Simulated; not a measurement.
# La4Mg2Al6, r2SCAN: a self-consistent calculation at fixed positions

Program: an electronic-structure code (development build), plane waves with its own PAW datasets. The cell is a known structure type with other elements put in, at an estimated volume. It was generated, and needn't be a real material.

## Input

Lengths are in Å, energies in eV and positions fractional. Keys for the starting density, mixing and convergence are left out.

```yaml
crystal:
  lattice:
    - [6.458237, 0.0, 0.0]
    - [-3.229118, 5.593002, 0.0]
    - [0.0, 0.0, 10.28062]
  atoms:
    - { symbol: La, position: [0.3333, 0.6667, 0.05962] }
    - { symbol: La, position: [0.6666, 0.3333, 0.55962] }
    - { symbol: La, position: [0.3333, 0.6667, 0.44038] }
    - { symbol: La, position: [0.6667, 0.3334, 0.94038] }
    - { symbol: Mg, position: [0.0, 0.0, 0.0] }
    - { symbol: Mg, position: [0.0, 0.0, 0.5] }
    - { symbol: Al, position: [0.8336, 0.6672, 0.25] }
    - { symbol: Al, position: [0.1664, 0.8336, 0.75] }
    - { symbol: Al, position: [0.3328, 0.1664, 0.25] }
    - { symbol: Al, position: [0.1664, 0.3328, 0.75] }
    - { symbol: Al, position: [0.8336, 0.1664, 0.25] }
    - { symbol: Al, position: [0.6672, 0.8336, 0.75] }
kpoints:
  mp_grid: { grid: [3, 3, 2], shift: [0.0, 0.0, 0.0] }
magnetization:
  spin_polarized: false
scf:
  occupations: { method: cold, width: 0.0691 }
  lower_state_search: "off"
hamiltonian:
  pseudopotentials: { kind: paw }
  xc: r2scan
basis:
  ecutwfc: 500
```

## Result

- Free energy: -32155.5277 eV per cell, -2679.6273 eV per atom (its zero depends on the PAW datasets)
- Energy extrapolated to zero smearing: -32155.5252 eV per cell
- Valence electrons: 82
- k-points at the start of the run: 8
- Spin: not polarised

Electrons near each atom are the smooth valence density's integral over a sphere (radii in Å: La 1.40, Mg 1.40, Al 1.40). The spheres may overlap, only waves up to 11 Å⁻¹ are summed, and the values aren't ionic charges.

| Atom | Electrons |
|---|---|
| La 1 | 8.09 |
| La 2 | 8.09 |
| La 3 | 8.09 |
| La 4 | 8.09 |
| Mg 5 | 8.77 |
| Mg 6 | 8.77 |
| Al 7 | 1.70 |
| Al 8 | 1.70 |
| Al 9 | 1.70 |
| Al 10 | 1.70 |
| Al 11 | 1.70 |
| Al 12 | 1.70 |

Long-wave Fourier components of the smooth valence density, as its integral over the cell times exp(-iG·r), in electrons:

| h k l | d, Å | Re | Im |
|---|---|---|---|
| 0 1 0 | 5.593 | 3.89 | 0.00 |
| 1 0 0 | 5.593 | 3.89 | 0.00 |
| 1 -1 0 | 5.593 | 3.88 | -0.01 |
| 0 0 2 | 5.140 | 28.3 | 0.00 |
| 0 1 1 | 4.913 | 6.08 | 0.00 |
| 0 1 -1 | 4.913 | -6.09 | 0.00 |
| 1 0 1 | 4.913 | -6.08 | 0.00 |
| 1 0 -1 | 4.913 | 6.09 | 0.00 |
| 1 -1 1 | 4.913 | 6.09 | 0.00 |
| 1 -1 -1 | 4.913 | -6.09 | 0.00 |
| 0 1 2 | 3.785 | 6.57 | 0.00 |
| 0 1 -2 | 3.785 | 6.58 | 0.00 |
| 1 0 2 | 3.785 | 6.57 | 0.00 |
| 1 0 -2 | 3.785 | 6.58 | 0.00 |

This state isn't known to be the ground state.
